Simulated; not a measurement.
# MnKCs2F6, PBE: a self-consistent calculation at fixed positions

Program: an electronic-structure code (development build), plane waves with its own PAW datasets. The cell is a slab in vacuum. It was generated, and needn't be a real material.

## Input

Lengths are in Å, energies in eV and positions fractional. Keys for the starting density, mixing and convergence are left out.

```yaml
crystal:
  lattice:
    - [6.591736, 0.0, 0.0]
    - [3.374057, -5.685372, 0.0]
    - [0.0, 0.0, 12.472905]
  atoms:
    - { symbol: Mn, position: [0.134455, 0.147162, 0.160389] }
    - { symbol: K, position: [0.827456, 0.800288, 0.370749] }
    - { symbol: Cs, position: [0.484228, 0.48086, 0.266127] }
    - { symbol: Cs, position: [0.788624, 0.781307, 0.052528] }
    - { symbol: F, position: [0.005855, 0.385817, 0.252386] }
    - { symbol: F, position: [0.290269, 0.841025, 0.06698] }
    - { symbol: F, position: [0.275174, 0.283011, 0.068621] }
    - { symbol: F, position: [0.026056, 0.974349, 0.25294] }
    - { symbol: F, position: [0.444873, 0.992877, 0.25013] }
    - { symbol: F, position: [0.858227, 0.257747, 0.065085] }
kpoints:
  mp_grid: { grid: [3, 3, 1], shift: [0.0, 0.0, 0.0] }
magnetization:
  spin_polarized: false
scf:
  occupations: { method: fermi_dirac }
  lower_state_search: "off"
hamiltonian:
  pseudopotentials: { kind: paw }
  xc: pbe
basis:
  ecutwfc: 420
```

## Result

- Free energy: -21634.8107 eV per cell, -2163.4811 eV per atom (its zero depends on the PAW datasets)
- Energy extrapolated to zero smearing: -21634.6150 eV per cell
- Valence electrons: 84
- k-points at the start of the run: 5
- Spin: not polarised

Electrons near each atom are the smooth valence density's integral over a sphere (radii in Å: Mn 1.40, K 1.40, Cs 1.40, F 0.96). The spheres may overlap, only waves up to 11 Å⁻¹ are summed, and the values aren't ionic charges.

| Atom | Electrons |
|---|---|
| Mn 1 | 15.06 |
| K 2 | 7.81 |
| Cs 3 | 6.67 |
| Cs 4 | 6.68 |
| F 5 | 6.74 |
| F 6 | 6.63 |
| F 7 | 6.65 |
| F 8 | 6.68 |
| F 9 | 6.66 |
| F 10 | 6.64 |

Long-wave Fourier components of the smooth valence density, as its integral over the cell times exp(-iG·r), in electrons:

| h k l | d, Å | Re | Im |
|---|---|---|---|
| 0 0 1 | 12.473 | 28.2 | -58.9 |
| 0 0 2 | 6.237 | -14.2 | -21.9 |
| 1 1 0 | 5.737 | -8.48 | -17.4 |
| 0 1 0 | 5.685 | 15.4 | -8.81 |
| 1 0 0 | 5.669 | 15.7 | -9.53 |
| 1 1 1 | 5.212 | -14.9 | -9.03 |
| 1 1 -1 | 5.212 | 13.6 | -19.2 |
| 0 1 1 | 5.173 | -2.64 | -22.8 |
| 0 1 -1 | 5.173 | 14.5 | 0.41 |
| 1 0 1 | 5.161 | -3.80 | -22.4 |
| 1 0 -1 | 5.161 | 14.4 | 0.66 |
| 1 1 2 | 4.222 | -19.0 | 6.62 |
| 1 1 -2 | 4.222 | 18.3 | 7.86 |
| 0 1 2 | 4.202 | -20.9 | -1.07 |

This state isn't known to be the ground state.
